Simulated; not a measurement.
# RhLi2O4, a composed functional: a self-consistent calculation at fixed positions

Program: an electronic-structure code (development build), plane waves with its own PAW datasets. The cell is a crystal's, with a point defect. It was generated, and needn't be a real material.

## Input

Lengths are in Å, energies in eV and positions fractional. Keys for the starting density, mixing and convergence are left out.

```yaml
crystal:
  lattice:
    - [4.77429, 2.654909, 0.026003]
    - [-1.597108, 2.664744, 0.010187]
    - [1.603912, 0.910743, 4.851019]
  atoms:
    - { symbol: Rh, position: [0.018148, 0.968697, 0.994467] }
    - { symbol: Li, position: [0.990993, 0.511069, 0.505376] }
    - { symbol: Li, position: [0.503403, 0.990008, 0.492215] }
    - { symbol: O, position: [0.276417, 0.431792, 0.759631] }
    - { symbol: O, position: [0.742008, 0.908144, 0.769124] }
    - { symbol: O, position: [0.249287, 0.951245, 0.215958] }
    - { symbol: O, position: [0.75925, 0.54478, 0.266454] }
kpoints:
  mp_grid: { grid: [4, 6, 4], shift: [0.0, 0.5, 0.5] }
magnetization:
  spin_polarized: false
scf:
  occupations: { method: fermi_dirac, width: 0.0154 }
  lower_state_search: "off"
hamiltonian:
  pseudopotentials: { kind: paw }
  xc: { exchange: pbe, correlation: pbe }
basis:
  ecutwfc: 420
```

## Result

- Free energy: -9076.8680 eV per cell, -1296.6954 eV per atom (its zero depends on the PAW datasets)
- Energy extrapolated to zero smearing: -9076.8660 eV per cell
- Valence electrons: 47
- k-points at the start of the run: 48
- Spin: not polarised

Electrons near each atom are the smooth valence density's integral over a sphere (radii in Å: Rh 1.40, Li 1.40, O 0.95). The spheres may overlap, only waves up to 11 Å⁻¹ are summed, and the values aren't ionic charges.

| Atom | Electrons |
|---|---|
| Rh 1 | 16.09 |
| Li 2 | 3.10 |
| Li 3 | 2.97 |
| O 4 | 5.47 |
| O 5 | 5.35 |
| O 6 | 5.41 |
| O 7 | 5.49 |

Long-wave Fourier components of the smooth valence density, as its integral over the cell times exp(-iG·r), in electrons:

| h k l | d, Å | Re | Im |
|---|---|---|---|
| 1 0 0 | 5.094 | 13.0 | -1.29 |
| 0 0 1 | 4.842 | 10.7 | 0.54 |
| 1 0 1 | 4.385 | 13.0 | -3.83 |
| 0 1 0 | 3.105 | 10.0 | 5.54 |
| 1 0 -1 | 3.010 | 10.1 | -1.77 |
| 1 -1 0 | 2.691 | 9.65 | -4.00 |
| 2 0 1 | 2.688 | 4.26 | -1.88 |
| 0 1 1 | 2.622 | 12.2 | 1.83 |
| 1 1 0 | 2.614 | 2.34 | 0.26 |
| 0 1 -1 | 2.606 | 8.67 | 1.84 |
| 1 0 2 | 2.575 | 6.78 | -0.85 |
| 1 -1 1 | 2.561 | -1.81 | 2.21 |
| 2 0 0 | 2.547 | -3.01 | -0.65 |
| 1 1 1 | 2.508 | -1.63 | -1.77 |

This state isn't known to be the ground state.
